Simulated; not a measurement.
# Ce2Os4, r2SCAN: a self-consistent calculation at fixed positions

Program: an electronic-structure code (development build), plane waves with its own PAW datasets. The cell is strained, with displaced atoms. It was generated, and needn't be a real material.

## Input

Lengths are in Å, energies in eV and positions fractional. Keys for the starting density, mixing and convergence are left out.

```yaml
crystal:
  lattice:
    - [-0.164929, 3.841885, 3.695732]
    - [3.715988, -0.151575, 3.682377]
    - [3.664845, 3.777388, -0.100432]
  atoms:
    - { symbol: Ce, position: [0.013369, 0.983527, 0.961183] }
    - { symbol: Ce, position: [0.281417, 0.229172, 0.178155] }
    - { symbol: Os, position: [0.600927, 0.579629, 0.674856] }
    - { symbol: Os, position: [0.075992, 0.675021, 0.616317] }
    - { symbol: Os, position: [0.699404, 0.600566, 0.111661] }
    - { symbol: Os, position: [0.611599, 0.18123, 0.590874] }
kpoints:
  mp_grid: { grid: [4, 4, 4], shift: [0.0, 0.0, 0.5] }
magnetization:
  spin_polarized: false
scf:
  occupations: { method: fermi_dirac }
  lower_state_search: standard
hamiltonian:
  pseudopotentials: { kind: paw }
  xc: r2scan
basis:
  ecutwfc: 500
```

## Result

- Free energy: -58769.3736 eV per cell, -9794.8956 eV per atom (its zero depends on the PAW datasets)
- Energy extrapolated to zero smearing: -58769.2573 eV per cell
- Valence electrons: 88
- k-points at the start of the run: 32
- Spin: not polarised

Electrons near each atom are the smooth valence density's integral over a sphere (radii in Å: Ce 1.40, Os 1.40). The spheres may overlap, only waves up to 11 Å⁻¹ are summed, and the values aren't ionic charges.

| Atom | Electrons |
|---|---|
| Ce 1 | 9.61 |
| Ce 2 | 9.64 |
| Os 3 | 15.30 |
| Os 4 | 15.15 |
| Os 5 | 15.26 |
| Os 6 | 15.27 |

Long-wave Fourier components of the smooth valence density, as the integral over the cell of the density times exp(-iG·r), in electrons:

| h k l | d, Å | Re | Im |
|---|---|---|---|
| 1 0 0 | 4.477 | -6.15 | 13.1 |
| 0 1 0 | 4.452 | -12.6 | 6.25 |
| 0 0 1 | 4.380 | -5.00 | 12.8 |
| 1 1 1 | 4.225 | -15.5 | -5.07 |
| 1 0 1 | 3.880 | 1.87 | -1.52 |
| 0 1 1 | 3.767 | -3.59 | -1.38 |
| 1 1 0 | 3.737 | 4.28 | 1.77 |
| 1 -1 0 | 2.783 | 8.30 | -16.6 |
| 0 1 -1 | 2.725 | 6.48 | 3.81 |
| 1 0 -1 | 2.696 | 6.76 | 1.35 |
| 2 1 1 | 2.660 | 5.82 | -8.59 |
| 1 1 2 | 2.629 | 5.28 | 8.96 |
| 1 2 1 | 2.613 | 6.96 | 0.34 |
| 1 -1 1 | 2.372 | 16.0 | -4.30 |

This state isn't known to be the ground state. Spin polarisation was switched off, and a magnetic state may lie much lower.
